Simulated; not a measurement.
# TbRu3B2, r2SCAN +U: a self-consistent calculation at fixed positions

Program: an electronic-structure code (development build), plane waves with its own PAW datasets. The cell is strained, with displaced atoms. It was generated, and needn't be a real material.

## Input

Lengths are in Å, energies in eV and positions fractional. Keys for the starting density, mixing and convergence are left out.

```yaml
crystal:
  lattice:
    - [5.521722, -0.112528, -0.026876]
    - [-2.858313, 4.800256, 0.047319]
    - [-0.014722, 0.02143, 3.011131]
  atoms:
    - { symbol: Tb, position: [0.969758, 0.959047, 0.030422] }
    - { symbol: Ru, position: [0.463629, 0.965025, 0.455703] }
    - { symbol: Ru, position: [0.556877, 0.570953, 0.534475] }
    - { symbol: Ru, position: [0.989119, 0.495178, 0.511765] }
    - { symbol: B, position: [0.326027, 0.623767, 0.014969] }
    - { symbol: B, position: [0.689356, 0.315612, 0.978448] }
kpoints:
  mp_grid: { grid: [4, 4, 6], shift: [0.5, 0.0, 0.0] }
magnetization:
  spin_polarized: true
scf:
  occupations: { method: fermi_dirac }
hamiltonian:
  pseudopotentials: { kind: paw }
  xc: r2scan
  hubbard:
    projectors: all-electron-ortho-atomic
    sites:
      - { species: Ru, l: d, u_eff: 3.82 }
      - { species: Tb, l: f, u_eff: 3.73 }
basis:
  ecutwfc: 500
```

## Result

- Free energy: -27932.6904 eV per cell, -4655.4484 eV per atom (its zero depends on the PAW datasets)
- Energy extrapolated to zero smearing: -27932.6568 eV per cell
- Valence electrons: 73
- k-points at the start of the run: 48
- Spin: collinear
- Total spin moment of the cell: about -5.2 μB

Electrons near each atom are the smooth valence density's integral over a sphere (radii in Å: Tb 1.40, Ru 1.40, B 1.15). The spheres may overlap, only waves up to 11 Å⁻¹ are summed, and the values aren't ionic charges. The spin moments are the program's own, from other spheres that don't overlap.

| Atom | Electrons | Spin moment, μB |
|---|---|---|
| Tb 1 | 16.95 | -6.10 |
| Ru 2 | 15.59 | 0.56 |
| Ru 3 | 15.78 | 0.28 |
| Ru 4 | 15.81 | 0.19 |
| B 5 | 3.22 | -0.04 |
| B 6 | 3.07 | -0.04 |

Long-wave Fourier components of the smooth valence density, as the integral over the cell of the density times exp(-iG·r), in electrons:

| h k l | d, Å | Re | Im |
|---|---|---|---|
| 1 -1 0 | 4.856 | -0.19 | 0.07 |
| 0 1 0 | 4.741 | 0.09 | 11.4 |
| 1 0 0 | 4.687 | 1.12 | 5.44 |
| 0 0 1 | 3.011 | -14.6 | -1.98 |
| 1 -2 0 | 2.792 | 4.66 | -7.18 |
| 2 -1 0 | 2.759 | 3.86 | 4.15 |
| 1 1 0 | 2.696 | 1.01 | -6.08 |
| 1 -1 -1 | 2.577 | 17.0 | -2.22 |
| 0 1 1 | 2.558 | 16.5 | -8.96 |
| 1 -1 1 | 2.542 | 16.7 | 0.71 |
| 1 0 -1 | 2.534 | 16.7 | 0.96 |
| 1 0 1 | 2.532 | 14.6 | -0.46 |
| 0 1 -1 | 2.526 | 15.5 | 3.53 |
| 2 -2 0 | 2.428 | 31.7 | 1.25 |

This state isn't known to be the ground state. An open f shell has many self-consistent states, and a run often ends in a higher one.
